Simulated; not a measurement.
# Au6In2, r2SCAN: a self-consistent calculation at fixed positions

Program: an electronic-structure code (development build), plane waves with its own PAW datasets. The cell is strained, with displaced atoms. It was generated, and needn't be a real material.

## Input

Lengths are in Å, energies in eV and positions fractional. Keys for the starting density, mixing and convergence are left out.

```yaml
crystal:
  lattice:
    - [5.834972, -0.021996, -0.008566]
    - [-0.017803, 4.69575, -0.053407]
    - [-0.007549, -0.058156, 5.008378]
  atoms:
    - { symbol: Au, position: [0.962261, 0.500254, 0.687622] }
    - { symbol: Au, position: [0.493712, 0.0183, 0.311208] }
    - { symbol: In, position: [0.987156, 0.003943, 0.341275] }
    - { symbol: In, position: [0.474082, 0.511514, 0.65377] }
    - { symbol: Au, position: [0.287426, 0.991396, 0.834444] }
    - { symbol: Au, position: [0.768715, 0.003938, 0.850305] }
    - { symbol: Au, position: [0.750922, 0.499284, 0.168276] }
    - { symbol: Au, position: [0.240743, 0.520563, 0.147554] }
kpoints:
  mp_grid: { grid: [3, 4, 4], shift: [0.5, 0.0, 0.0] }
magnetization:
  spin_polarized: false
scf:
  occupations: { method: fermi_dirac }
  lower_state_search: "off"
hamiltonian:
  pseudopotentials: { kind: paw }
  xc: r2scan
basis:
  ecutwfc: 500
```

## Result

- Free energy: -90204.8363 eV per cell, -11275.6045 eV per atom (its zero depends on the PAW datasets)
- Energy extrapolated to zero smearing: -90204.7852 eV per cell
- Valence electrons: 140
- k-points at the start of the run: 26
- Spin: not polarised

Electrons near each atom are the smooth valence density's integral over a sphere (radii in Å: Au 1.40, In 1.40). The spheres may overlap, only waves up to 11 Å⁻¹ are summed, and the values aren't ionic charges.

| Atom | Electrons |
|---|---|
| Au 1 | 18.02 |
| Au 2 | 18.01 |
| In 3 | 11.54 |
| In 4 | 11.57 |
| Au 5 | 18.04 |
| Au 6 | 18.04 |
| Au 7 | 18.02 |
| Au 8 | 17.99 |

Long-wave Fourier components of the smooth valence density, as its integral over the cell times exp(-iG·r), in electrons:

| h k l | d, Å | Re | Im |
|---|---|---|---|
| 1 0 0 | 5.835 | -1.20 | 2.71 |
| 0 0 1 | 5.007 | 11.1 | -0.23 |
| 0 1 0 | 4.695 | 0.02 | 1.11 |
| 1 0 -1 | 3.806 | 0.28 | -9.19 |
| 1 0 1 | 3.794 | -0.12 | 7.55 |
| 1 -1 0 | 3.671 | -14.8 | -2.08 |
| 1 1 0 | 3.644 | -8.86 | -0.82 |
| 0 1 -1 | 3.465 | 1.58 | -4.06 |
| 0 1 1 | 3.386 | -0.70 | 6.93 |
| 1 -1 1 | 2.984 | -2.56 | 2.46 |
| 1 1 -1 | 2.975 | -2.03 | 3.34 |
| 1 -1 -1 | 2.938 | -1.28 | 2.85 |
| 1 1 1 | 2.919 | 3.62 | 1.38 |
| 2 0 0 | 2.917 | -8.34 | 16.4 |

This state isn't known to be the ground state.
